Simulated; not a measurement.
# Sn4O4H2I2, PBE: a self-consistent calculation at fixed positions

Program: an electronic-structure code (development build), plane waves with its own PAW datasets. The cell is a known structure type with other elements put in, at an estimated volume. It was generated, and needn't be a real material.

## Input

Lengths are in Å, energies in eV and positions fractional. Keys for the starting density, mixing and convergence are left out.

```yaml
crystal:
  lattice:
    - [0.0, 4.017274, 0.0]
    - [6.721274, -2.008637, 0.0]
    - [3.312165, 0.0, -8.793237]
  atoms:
    - { symbol: Sn, position: [0.65087, 0.30174, 0.46014] }
    - { symbol: Sn, position: [0.34913, 0.69826, 0.53986] }
    - { symbol: Sn, position: [0.66367, 0.32734, 0.85829] }
    - { symbol: Sn, position: [0.33633, 0.67266, 0.14171] }
    - { symbol: O, position: [0.7482, 0.4964, 0.612] }
    - { symbol: O, position: [0.2518, 0.5036, 0.388] }
    - { symbol: O, position: [0.7387, 0.4774, 0.172] }
    - { symbol: O, position: [0.2613, 0.5226, 0.828] }
    - { symbol: H, position: [0.6907, 0.3814, 0.1164] }
    - { symbol: H, position: [0.3093, 0.6186, 0.8836] }
    - { symbol: I, position: [0.49248, 0.98496, 0.7671] }
    - { symbol: I, position: [0.50752, 0.01504, 0.2329] }
kpoints:
  mp_grid: { grid: [5, 3, 2], shift: [0.5, 0.5, 0.0] }
magnetization:
  spin_polarized: false
scf:
  occupations: { method: fermi_dirac }
  lower_state_search: "off"
hamiltonian:
  pseudopotentials: { kind: paw }
  xc: pbe
basis:
  ecutwfc: 420
```

## Result

- Free energy: -41422.4423 eV per cell, -3451.8702 eV per atom (its zero depends on the PAW datasets)
- Energy extrapolated to zero smearing: -41422.4314 eV per cell
- Valence electrons: 116
- k-points at the start of the run: 16
- Spin: not polarised

Electrons near each atom are the smooth valence density's integral over a sphere (radii in Å: Sn 1.40, O 0.95, H 0.66, I 1.40). The spheres may overlap, only waves up to 11 Å⁻¹ are summed, and the values aren't ionic charges.

| Atom | Electrons |
|---|---|
| Sn 1 | 12.11 |
| Sn 2 | 12.11 |
| Sn 3 | 12.21 |
| Sn 4 | 12.21 |
| O 5 | 5.63 |
| O 6 | 5.63 |
| O 7 | 5.82 |
| O 8 | 5.82 |
| H 9 | 1.08 |
| H 10 | 1.08 |
| I 11 | 15.23 |
| I 12 | 15.23 |

Long-wave Fourier components of the smooth valence density, as its integral over the cell times exp(-iG·r), in electrons:

| h k l | d, Å | Re | Im |
|---|---|---|---|
| 0 0 1 | 8.793 | -7.38 | 0.00 |
| 0 1 0 | 6.290 | -13.0 | 0.00 |
| 0 1 1 | 6.267 | 11.9 | 0.00 |
| 0 1 -1 | 4.430 | 0.28 | 0.00 |
| 0 1 2 | 4.406 | -0.58 | 0.00 |
| 0 0 2 | 4.397 | -15.4 | 0.00 |
| 1 0 0 | 3.827 | -47.0 | 0.00 |
| 1 -1 0 | 3.827 | -47.0 | 0.00 |
| 1 0 1 | 3.655 | -3.15 | 0.00 |
| 1 -1 -1 | 3.655 | -3.15 | 0.00 |
| 1 0 -1 | 3.379 | 5.65 | 0.00 |
| 1 -1 1 | 3.379 | 5.65 | 0.00 |
| 0 2 1 | 3.361 | -3.05 | 0.00 |
| 0 2 0 | 3.145 | 15.9 | 0.00 |

This state isn't known to be the ground state.
